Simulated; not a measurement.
# Gd2P2, PBE: a self-consistent calculation at fixed positions

Program: an electronic-structure code (development build), plane waves with its own PAW datasets. The cell is a slab in vacuum. It was generated, and needn't be a real material.

## Input

Lengths are in Å, energies in eV and positions fractional. Keys for the starting density, mixing and convergence are left out.

```yaml
crystal:
  lattice:
    - [6.751392, 0.0, 0.0]
    - [-0.21528, -5.166065, 0.0]
    - [0.0, 0.0, 14.444615]
  atoms:
    - { symbol: Gd, position: [0.083081, 0.783408, 0.077284] }
    - { symbol: Gd, position: [0.562111, 0.978787, 0.080867] }
    - { symbol: P, position: [0.064955, 0.235173, 0.07486] }
    - { symbol: P, position: [0.573745, 0.495877, 0.083359] }
kpoints:
  mp_grid: { grid: [3, 4, 1], shift: [0.5, 0.0, 0.0] }
magnetization:
  spin_polarized: false
scf:
  occupations: { method: fermi_dirac }
  lower_state_search: "off"
hamiltonian:
  pseudopotentials: { kind: paw }
  xc: pbe
basis:
  ecutwfc: 420
```

## Result

- Free energy: -20160.8743 eV per cell, -5040.2186 eV per atom (its zero depends on the PAW datasets)
- Energy extrapolated to zero smearing: -20160.0350 eV per cell
- Valence electrons: 46
- k-points at the start of the run: 7
- Spin: not polarised

Electrons near each atom are the smooth valence density's integral over a sphere (radii in Å: Gd 1.40, P 1.39). The spheres may overlap, only waves up to 11 Å⁻¹ are summed, and the values aren't ionic charges.

| Atom | Electrons |
|---|---|
| Gd 1 | 16.00 |
| Gd 2 | 15.93 |
| P 3 | 4.48 |
| P 4 | 4.39 |

Long-wave Fourier components of the smooth valence density, as its integral over the cell times exp(-iG·r), in electrons:

| h k l | d, Å | Re | Im |
|---|---|---|---|
| 0 0 1 | 14.445 | 39.2 | -21.2 |
| 0 0 2 | 7.222 | 22.2 | -34.1 |
| 1 0 0 | 6.745 | -0.80 | -1.61 |
| 1 0 1 | 6.112 | -0.99 | -0.69 |
| 1 0 -1 | 6.112 | 0.10 | -2.34 |
| 0 1 0 | 5.166 | 13.7 | 12.0 |
| 1 0 2 | 4.930 | -0.66 | -0.08 |
| 1 0 -2 | 4.930 | 1.40 | -2.33 |
| 0 1 1 | 4.864 | 17.5 | 3.98 |
| 0 1 -1 | 4.864 | 6.28 | 16.9 |
| 0 0 3 | 4.815 | 2.84 | -35.3 |
| 0 1 2 | 4.202 | 16.8 | -4.64 |
| 0 1 -2 | 4.202 | -2.52 | 17.4 |
| 1 -1 0 | 4.186 | -10.7 | -4.54 |

This state isn't known to be the ground state.
